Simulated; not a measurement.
# SnNi3, BLYP: a self-consistent calculation at fixed positions

Program: an electronic-structure code (development build), plane waves with its own PAW datasets. The cell is a known structure type with other elements put in, then strained and with its atoms displaced. It was generated, and needn't be a real material.

## Input

Lengths are in Å, energies in eV and positions fractional. Keys for the starting density, mixing and convergence are left out.

```yaml
crystal:
  lattice:
    - [-0.012991, 2.858633, 2.842723]
    - [2.830619, -0.029428, 2.85916]
    - [2.830336, 2.874786, -0.029144]
  atoms:
    - { symbol: Sn, position: [0.538641, 0.428361, 0.497954] }
    - { symbol: Ni, position: [0.243764, 0.256189, 0.222519] }
    - { symbol: Ni, position: [0.810119, 0.724856, 0.69769] }
    - { symbol: Ni, position: [0.015107, 0.006649, 0.003527] }
kpoints:
  mp_grid: { grid: [6, 5, 5], shift: [0.0, 0.0, 0.0] }
magnetization:
  spin_polarized: false
scf:
  occupations: { method: tetrahedron }
  lower_state_search: "off"
hamiltonian:
  pseudopotentials: { kind: paw }
  xc: blyp
basis:
  ecutwfc: 420
```

## Result

- Free energy: -23584.1524 eV per cell, -5896.0381 eV per atom (its zero depends on the PAW datasets)
- Valence electrons: 68
- k-points at the start of the run: 76
- Spin: not polarised

Electrons near each atom are the smooth valence density's integral over a sphere (radii in Å: Sn 1.40, Ni 1.38). The spheres may overlap, only waves up to 11 Å⁻¹ are summed, and the values aren't ionic charges.

| Atom | Electrons |
|---|---|
| Sn 1 | 12.90 |
| Ni 2 | 18.21 |
| Ni 3 | 18.18 |
| Ni 4 | 18.04 |

Long-wave Fourier components of the smooth valence density, as its integral over the cell times exp(-iG·r), in electrons:

| h k l | d, Å | Re | Im |
|---|---|---|---|
| 0 1 0 | 3.321 | 3.49 | -4.64 |
| 0 0 1 | 3.321 | 3.26 | -0.99 |
| 1 0 0 | 3.296 | 11.5 | -0.23 |
| 1 1 1 | 3.276 | 4.57 | -4.31 |
| 1 0 1 | 2.881 | -5.52 | -5.57 |
| 1 1 0 | 2.865 | -5.51 | 2.73 |
| 0 1 1 | 2.837 | -4.72 | -5.39 |
| 0 1 -1 | 2.048 | 36.6 | -2.02 |
| 1 -1 0 | 2.026 | 34.4 | -8.52 |
| 1 0 -1 | 2.021 | 34.2 | -10.4 |
| 1 1 2 | 2.017 | 35.0 | 7.38 |
| 2 1 1 | 2.016 | 36.0 | -3.35 |
| 1 2 1 | 2.011 | 35.1 | 5.34 |
| 1 -1 1 | 1.743 | 10.2 | 2.07 |

This state isn't known to be the ground state.
